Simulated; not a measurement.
# Am2O4, r2SCAN: a self-consistent calculation at fixed positions

Program: an electronic-structure code (development build), plane waves with its own PAW datasets. The cell is a known structure type with other elements put in, at an estimated volume. It was generated, and needn't be a real material.

## Input

Lengths are in Å, energies in eV and positions fractional. Keys for the starting density, mixing and convergence are left out.

```yaml
crystal:
  lattice:
    - [2.70775626, 2.70775626, 0.0]
    - [-2.70775626, 2.70775626, 0.0]
    - [0.0, 0.0, 5.41551252]
  symmetry: { detect: false, time_reversal: true }
  atoms:
    - { symbol: Am, position: [0.0, 0.0, 0.0], spin: 5.0 }
    - { symbol: Am, position: [0.5, 0.5, 0.5], spin: 5.0 }
    - { symbol: O, position: [0.5, 0.0, 0.25] }
    - { symbol: O, position: [0.0, 0.5, 0.75] }
    - { symbol: O, position: [0.5, 0.0, 0.75] }
    - { symbol: O, position: [0.0, 0.5, 0.25] }
kpoints:
  mp_grid: { grid: [5, 5, 4], shift: [0.0, 0.0, 0.5] }
magnetization:
  spin_polarized: true
scf:
  occupations: { method: gaussian, width: 0.0121 }
hamiltonian:
  pseudopotentials: { kind: paw }
  xc: r2scan
basis:
  ecutwfc: 500
```

## Result

- Free energy: -33524.5828 eV per cell, -5587.4305 eV per atom (its zero depends on the PAW datasets)
- Energy extrapolated to zero smearing: -33524.5825 eV per cell
- Valence electrons: 58
- k-points at the start of the run: 50
- Spin: collinear
- Total spin moment of the cell: about 10.0 μB

Electrons near each atom are the smooth valence density's integral over a sphere (radii in Å: Am 1.40, O 0.95). The spheres may overlap, only waves up to 11 Å⁻¹ are summed, and the values aren't ionic charges. The spin moments are the program's own, from other spheres that don't overlap.

| Atom | Electrons | Spin moment, μB |
|---|---|---|
| Am 1 | 14.34 | 4.90 |
| Am 2 | 14.34 | 4.90 |
| O 3 | 5.72 | -0.19 |
| O 4 | 5.72 | -0.19 |
| O 5 | 5.72 | -0.19 |
| O 6 | 5.72 | -0.19 |

Long-wave Fourier components of the smooth valence density, as the integral over the cell of the density times exp(-iG·r), in electrons:

| h k l | d, Å | Re | Im |
|---|---|---|---|
| 0 1 1 | 3.127 | 17.9 | 0.00 |
| 0 1 -1 | 3.127 | 17.9 | 0.00 |
| 1 0 1 | 3.127 | 17.9 | 0.00 |
| 1 0 -1 | 3.127 | 17.9 | 0.00 |
| 0 0 2 | 2.708 | -1.84 | 0.00 |
| 1 1 0 | 2.708 | -1.83 | 0.00 |
| 1 -1 0 | 2.708 | -1.83 | 0.00 |
| 0 2 0 | 1.915 | 19.7 | 0.00 |
| 1 1 2 | 1.915 | 19.7 | 0.00 |
| 1 1 -2 | 1.915 | 19.7 | 0.00 |
| 1 -1 2 | 1.915 | 19.7 | 0.00 |
| 1 -1 -2 | 1.915 | 19.7 | 0.00 |
| 2 0 0 | 1.915 | 19.7 | 0.00 |
| 0 1 3 | 1.633 | 5.42 | 0.00 |

This state isn't known to be the ground state. An open f shell has many self-consistent states, and a run often ends in a higher one.
